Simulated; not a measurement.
# Ba2Au4Ga4, PBE: a self-consistent calculation at fixed positions

Program: an electronic-structure code (development build), plane waves with its own PAW datasets. The cell is a known structure type with other elements put in, then strained and with its atoms displaced. It was generated, and needn't be a real material.

## Input

Lengths are in Å, energies in eV and positions fractional. Keys for the starting density, mixing and convergence are left out.

```yaml
crystal:
  lattice:
    - [0.094368, 6.261247, -0.035755]
    - [6.191248, 0.094368, 0.048416]
    - [3.094363, 3.213584, -6.427134]
  atoms:
    - { symbol: Ba, position: [0.378292, 0.619853, 0.757219] }
    - { symbol: Ba, position: [0.620707, 0.373154, 0.255583] }
    - { symbol: Au, position: [0.998975, 0.49794, 0.498288] }
    - { symbol: Au, position: [0.509969, 0.006015, 0.993034] }
    - { symbol: Au, position: [0.999176, 0.995848, 0.501187] }
    - { symbol: Au, position: [0.000317, 0.003886, 0.996794] }
    - { symbol: Ga, position: [0.126703, 0.380883, 0.23618] }
    - { symbol: Ga, position: [0.38188, 0.129092, 0.736558] }
    - { symbol: Ga, position: [0.872155, 0.6281, 0.754799] }
    - { symbol: Ga, position: [0.621259, 0.878845, 0.261954] }
kpoints:
  mp_grid: { grid: [3, 3, 3], shift: [0.5, 0.5, 0.5] }
magnetization:
  spin_polarized: false
scf:
  occupations: { method: fermi_dirac }
  lower_state_search: "off"
hamiltonian:
  pseudopotentials: { kind: paw }
  xc: pbe
basis:
  ecutwfc: 420
```

## Result

- Free energy: -79625.8221 eV per cell, -7962.5822 eV per atom (its zero depends on the PAW datasets)
- Energy extrapolated to zero smearing: -79625.7256 eV per cell
- Valence electrons: 148
- k-points at the start of the run: 14
- Spin: not polarised

Electrons near each atom are the smooth valence density's integral over a sphere (radii in Å: Ba 1.40, Au 1.40, Ga 1.40). The spheres may overlap, only waves up to 11 Å⁻¹ are summed, and the values aren't ionic charges.

| Atom | Electrons |
|---|---|
| Ba 1 | 7.48 |
| Ba 2 | 7.48 |
| Au 3 | 17.98 |
| Au 4 | 17.93 |
| Au 5 | 17.99 |
| Au 6 | 17.96 |
| Ga 7 | 12.39 |
| Ga 8 | 12.39 |
| Ga 9 | 12.48 |
| Ga 10 | 12.35 |

Long-wave Fourier components of the smooth valence density, as its integral over the cell times exp(-iG·r), in electrons:

| h k l | d, Å | Re | Im |
|---|---|---|---|
| 0 0 1 | 6.433 | -0.44 | 1.06 |
| 1 0 1 | 5.654 | -21.8 | -0.59 |
| 0 1 0 | 5.611 | 22.7 | -0.97 |
| 1 0 0 | 5.603 | 22.0 | 1.37 |
| 0 1 1 | 5.543 | 20.9 | -0.02 |
| 1 1 1 | 4.469 | 0.47 | 0.81 |
| 1 -1 0 | 4.335 | -0.20 | 0.47 |
| 1 1 0 | 3.675 | -30.5 | 2.59 |
| 1 1 2 | 3.665 | 30.3 | 0.68 |
| 1 -1 1 | 3.627 | 30.4 | 2.91 |
| 1 -1 -1 | 3.564 | -30.2 | 0.80 |
| 1 0 2 | 3.557 | 29.8 | -1.02 |
| 0 1 -1 | 3.551 | 30.6 | -2.02 |
| 1 0 -1 | 3.519 | -29.8 | 0.54 |

This state isn't known to be the ground state.
